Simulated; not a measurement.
# BaCl2, r2SCAN: a self-consistent calculation at fixed positions

Program: an electronic-structure code (development build), plane waves with its own PAW datasets. The cell matches entry 9009003 of the Crystallography Open Database, at 1.035 times its volume per atom.

## Input

Lengths are in Å, energies in eV and positions fractional. Keys for the starting density, mixing and convergence are left out.

```yaml
crystal:
  lattice:
    - [0.0, 3.71179376, 3.71179376]
    - [3.71179376, 0.0, 3.71179376]
    - [3.71179376, 3.71179376, 0.0]
  atoms:
    - { symbol: Ba, position: [0.0, 0.0, 0.0] }
    - { symbol: Cl, position: [0.25, 0.25, 0.25] }
    - { symbol: Cl, position: [0.75, 0.75, 0.75] }
kpoints:
  mp_grid: { grid: [4, 4, 4], shift: [0.0, 0.0, 0.0] }
magnetization:
  spin_polarized: false
scf:
  occupations: { method: cold, width: 0.2561 }
  lower_state_search: "off"
hamiltonian:
  pseudopotentials: { kind: paw }
  xc: r2scan
basis:
  ecutwfc: 500
```

## Result

- Free energy: -8140.3386 eV per cell, -2713.4462 eV per atom (its zero depends on the PAW datasets)
- Energy extrapolated to zero smearing: -8140.3386 eV per cell
- Valence electrons: 24
- k-points at the start of the run: 8
- Spin: not polarised

Electrons near each atom are the smooth valence density's integral over a sphere (radii in Å: Ba 1.40, Cl 1.28). The spheres may overlap, only waves up to 11 Å⁻¹ are summed, and the values aren't ionic charges.

| Atom | Electrons |
|---|---|
| Ba 1 | 7.29 |
| Cl 2 | 6.25 |
| Cl 3 | 6.25 |

Long-wave Fourier components of the smooth valence density, as its integral over the cell times exp(-iG·r), in electrons:

| h k l | d, Å | Re | Im |
|---|---|---|---|
| 0 0 1 | 4.286 | 5.53 | 0.00 |
| 0 1 0 | 4.286 | 5.53 | 0.00 |
| 1 0 0 | 4.286 | 5.53 | 0.00 |
| 1 1 1 | 4.286 | 5.53 | 0.00 |
| 0 1 1 | 3.712 | -4.46 | 0.00 |
| 1 0 1 | 3.712 | -4.46 | 0.00 |
| 1 1 0 | 3.712 | -4.46 | 0.00 |
| 1 2 1 | 2.625 | 8.27 | 0.00 |
| 2 1 1 | 2.625 | 8.27 | 0.00 |
| 0 1 -1 | 2.625 | 8.27 | 0.00 |
| 1 0 -1 | 2.625 | 8.27 | 0.00 |
| 1 1 2 | 2.625 | 8.27 | 0.00 |
| 1 -1 0 | 2.625 | 8.27 | 0.00 |
| 0 1 2 | 2.238 | 1.61 | 0.00 |

This state isn't known to be the ground state.
